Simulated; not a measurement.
# Ag4Lu, PBE with spin-orbit coupling: a self-consistent calculation at fixed positions

Program: an electronic-structure code (development build), plane waves with its own PAW datasets. The cell matches entry 2105365 of the Crystallography Open Database, at 1.002 times its volume per atom.

## Input

Lengths are in Å, energies in eV and positions fractional. Keys for the starting density, mixing and convergence are left out.

```yaml
crystal:
  lattice:
    - [0.0, 0.0, 4.161274]
    - [3.337345, -3.337345, 2.080637]
    - [3.337345, 3.337345, -2.080637]
  atoms:
    - { symbol: Ag, position: [0.4, 0.8, 0.6] }
    - { symbol: Ag, position: [0.2, 0.4, 0.8] }
    - { symbol: Ag, position: [0.6, 0.2, 0.4] }
    - { symbol: Ag, position: [0.8, 0.6, 0.2] }
    - { symbol: Lu, position: [0.0, 0.0, 0.0] }
kpoints:
  mp_grid: { grid: [5, 4, 4], shift: [0.5, 0.5, 0.5] }
magnetization:
  noncollinear: true
  spin_orbit: true
scf:
  occupations: { method: cold, width: 0.1799 }
hamiltonian:
  pseudopotentials: { kind: paw_fr }
  xc: pbe
basis:
  ecutwfc: 420
```

## Result

- Free energy: -45122.2943 eV per cell, -9024.4589 eV per atom (its zero depends on the PAW datasets)
- Energy extrapolated to zero smearing: -45122.2922 eV per cell
- Valence electrons: 101
- k-points at the start of the run: 40
- Spin: spinor wavefunctions, with every site's spin moment under 0.01 μB

Electrons near each atom are the smooth valence density's integral over a sphere (radii in Å: Ag 1.40, Lu 1.40). The spheres may overlap, only waves up to 11 Å⁻¹ are summed, and the values aren't ionic charges.

| Atom | Electrons |
|---|---|
| Ag 1 | 18.12 |
| Ag 2 | 18.12 |
| Ag 3 | 18.12 |
| Ag 4 | 18.12 |
| Lu 5 | 22.90 |

Long-wave Fourier components of the smooth valence density, as its integral over the cell times exp(-iG·r), in electrons:

| h k l | d, Å | Re | Im |
|---|---|---|---|
| 0 0 1 | 4.720 | 5.01 | 0.00 |
| 0 1 0 | 4.720 | 5.01 | 0.00 |
| 1 0 0 | 3.531 | 4.63 | 0.00 |
| 1 0 -1 | 3.531 | 4.63 | 0.00 |
| 1 1 0 | 3.531 | 4.63 | 0.00 |
| 1 1 -1 | 3.531 | 4.63 | 0.00 |
| 0 1 1 | 3.337 | 4.57 | 0.00 |
| 0 1 -1 | 3.337 | 4.58 | 0.00 |
| 1 0 1 | 2.425 | 56.7 | 0.00 |
| 1 0 -2 | 2.425 | 4.45 | 0.00 |
| 1 1 1 | 2.425 | 4.45 | 0.00 |
| 1 1 -2 | 2.425 | 56.7 | 0.00 |
| 1 2 0 | 2.425 | 56.7 | 0.00 |
| 1 2 -1 | 2.425 | 4.45 | 0.00 |

This state isn't known to be the ground state.
